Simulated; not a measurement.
# O6B2Gd2, a composed functional: a self-consistent calculation at fixed positions

Program: an electronic-structure code (development build), plane waves with its own PAW datasets. The cell is a slab in vacuum. It was generated, and needn't be a real material.

## Input

Lengths are in Å, energies in eV and positions fractional. Keys for the starting density, mixing and convergence are left out.

```yaml
crystal:
  lattice:
    - [7.416318, 0.0, 0.0]
    - [-0.038178, -8.836281, 0.0]
    - [0.0, 0.0, 18.30815726]
  atoms:
    - { symbol: O, position: [0.543783, 0.259298, 0.53572608] }
    - { symbol: O, position: [0.95422, 0.764295, 0.46749677] }
    - { symbol: O, position: [0.802462, 0.253223, 0.46427392] }
    - { symbol: O, position: [0.238979, 0.761289, 0.52675277] }
    - { symbol: O, position: [0.313439, 0.235434, 0.48240036] }
    - { symbol: O, position: [0.46043, 0.739127, 0.46629121] }
    - { symbol: B, position: [0.714005, 0.262423, 0.52784499] }
    - { symbol: B, position: [0.074328, 0.753568, 0.52611517] }
    - { symbol: Gd, position: [0.383221, 0.01549, 0.52681229] }
    - { symbol: Gd, position: [0.397047, 0.503563, 0.53299331] }
kpoints:
  mp_grid: { grid: [3, 2, 1], shift: [0.0, 0.5, 0.0] }
magnetization:
  spin_polarized: false
scf:
  occupations: { method: fermi_dirac }
hamiltonian:
  pseudopotentials: { kind: paw }
  xc: { exchange: r2scan, correlation: pbe }
efield:
  axis: 3
  dipole_correction: true
basis:
  ecutwfc: 500
```

## Result

- Free energy: -22393.2693 eV per cell, -2239.3269 eV per atom (its zero depends on the PAW datasets)
- Energy extrapolated to zero smearing: -22393.0882 eV per cell
- Valence electrons: 78
- k-points at the start of the run: 3
- Spin: not polarised

Electrons near each atom are the smooth valence density's integral over a sphere (radii in Å: O 0.95, B 1.15, Gd 1.40). The spheres may overlap, only waves up to 11 Å⁻¹ are summed, and the values aren't ionic charges.

| Atom | Electrons |
|---|---|
| O 1 | 5.94 |
| O 2 | 5.65 |
| O 3 | 5.72 |
| O 4 | 5.97 |
| O 5 | 5.53 |
| O 6 | 5.41 |
| B 7 | 4.90 |
| B 8 | 4.90 |
| Gd 9 | 15.79 |
| Gd 10 | 15.70 |

Long-wave Fourier components of the smooth valence density, as the integral over the cell of the density times exp(-iG·r), in electrons:

| h k l | d, Å | Re | Im |
|---|---|---|---|
| 0 0 1 | 18.308 | -75.6 | 4.89 |
| 0 0 2 | 9.154 | 68.8 | -9.15 |
| 0 1 0 | 8.836 | 0.43 | -1.27 |
| 0 1 1 | 7.958 | 0.49 | 0.55 |
| 0 1 -1 | 7.958 | -1.58 | 1.92 |
| 1 0 0 | 7.416 | -28.1 | -22.5 |
| 1 0 1 | 6.874 | 32.0 | 16.5 |
| 1 0 -1 | 6.874 | 22.6 | 27.5 |
| 0 1 2 | 6.358 | -1.05 | 0.12 |
| 0 1 -2 | 6.358 | 2.79 | -2.40 |
| 0 0 3 | 6.103 | -58.5 | 12.3 |
| 1 0 2 | 5.763 | -33.7 | -10.0 |
| 1 0 -2 | 5.763 | -15.9 | -30.9 |
| 1 -1 0 | 5.693 | -7.42 | -11.3 |

This state isn't known to be the ground state. Spin polarisation was switched off, and a magnetic state may lie much lower.
